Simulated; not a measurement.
# Cu2CaS2, PBE: a self-consistent calculation at fixed positions

Program: an electronic-structure code (development build), plane waves with its own PAW datasets. The cell is strained, with displaced atoms. It was generated, and needn't be a real material.

## Input

Lengths are in Å, energies in eV and positions fractional. Keys for the starting density, mixing and convergence are left out.

```yaml
crystal:
  lattice:
    - [2.008052, 3.423897, 0.015175]
    - [-2.032331, 3.437914, 0.015925]
    - [-0.001242, 0.029727, 6.573252]
  atoms:
    - { symbol: Cu, position: [0.323733, 0.342949, 0.382581], spin: 1, spin_axis: [0.0191, 0.77337, -0.63366] }
    - { symbol: Cu, position: [0.67318, 0.661421, 0.619574], spin: 1, spin_axis: [-0.58655, -0.56786, 0.57748] }
    - { symbol: Ca, position: [0.002853, 0.005964, 0.007874] }
    - { symbol: S, position: [0.330361, 0.322953, 0.744385] }
    - { symbol: S, position: [0.690683, 0.652155, 0.253868] }
kpoints:
  mp_grid: { grid: [5, 5, 3], shift: [0.5, 0.5, 0.0] }
magnetization:
  noncollinear: true
  spin_orbit: false
scf:
  occupations: { method: fermi_dirac }
hamiltonian:
  pseudopotentials: { kind: paw }
  xc: pbe
basis:
  ecutwfc: 420
```

## Result

- Free energy: -16875.9372 eV per cell, -3375.1874 eV per atom (its zero depends on the PAW datasets)
- Energy extrapolated to zero smearing: -16875.9372 eV per cell
- Valence electrons: 60
- k-points at the start of the run: 38
- Spin: spinor wavefunctions, with every site's spin moment under 0.01 μB

Electrons near each atom are the smooth valence density's integral over a sphere (radii in Å: Cu 1.40, Ca 1.40, S 1.32). The spheres may overlap, only waves up to 11 Å⁻¹ are summed, and the values aren't ionic charges.

| Atom | Electrons |
|---|---|
| Cu 1 | 18.51 |
| Cu 2 | 18.49 |
| Ca 3 | 8.46 |
| S 4 | 5.44 |
| S 5 | 5.46 |

Long-wave Fourier components of the smooth valence density, as its integral over the cell times exp(-iG·r), in electrons:

| h k l | d, Å | Re | Im |
|---|---|---|---|
| 0 0 1 | 6.573 | -18.0 | -0.24 |
| 0 1 0 | 3.492 | -13.8 | -0.27 |
| 1 0 0 | 3.471 | -10.6 | -0.06 |
| 1 1 0 | 3.431 | -12.9 | -0.34 |
| 0 0 2 | 3.287 | 2.37 | -0.71 |
| 0 1 1 | 3.090 | 5.41 | 0.01 |
| 0 1 -1 | 3.078 | 29.6 | -0.49 |
| 1 0 1 | 3.075 | 2.81 | -0.71 |
| 1 0 -1 | 3.064 | 28.4 | 1.00 |
| 1 1 1 | 3.053 | 29.3 | -0.98 |
| 1 1 -1 | 3.030 | 3.82 | -0.03 |
| 0 1 2 | 2.399 | 26.6 | -1.04 |
| 1 0 2 | 2.392 | 27.8 | -0.69 |
| 0 1 -2 | 2.388 | -16.6 | 0.40 |

This state isn't known to be the ground state.
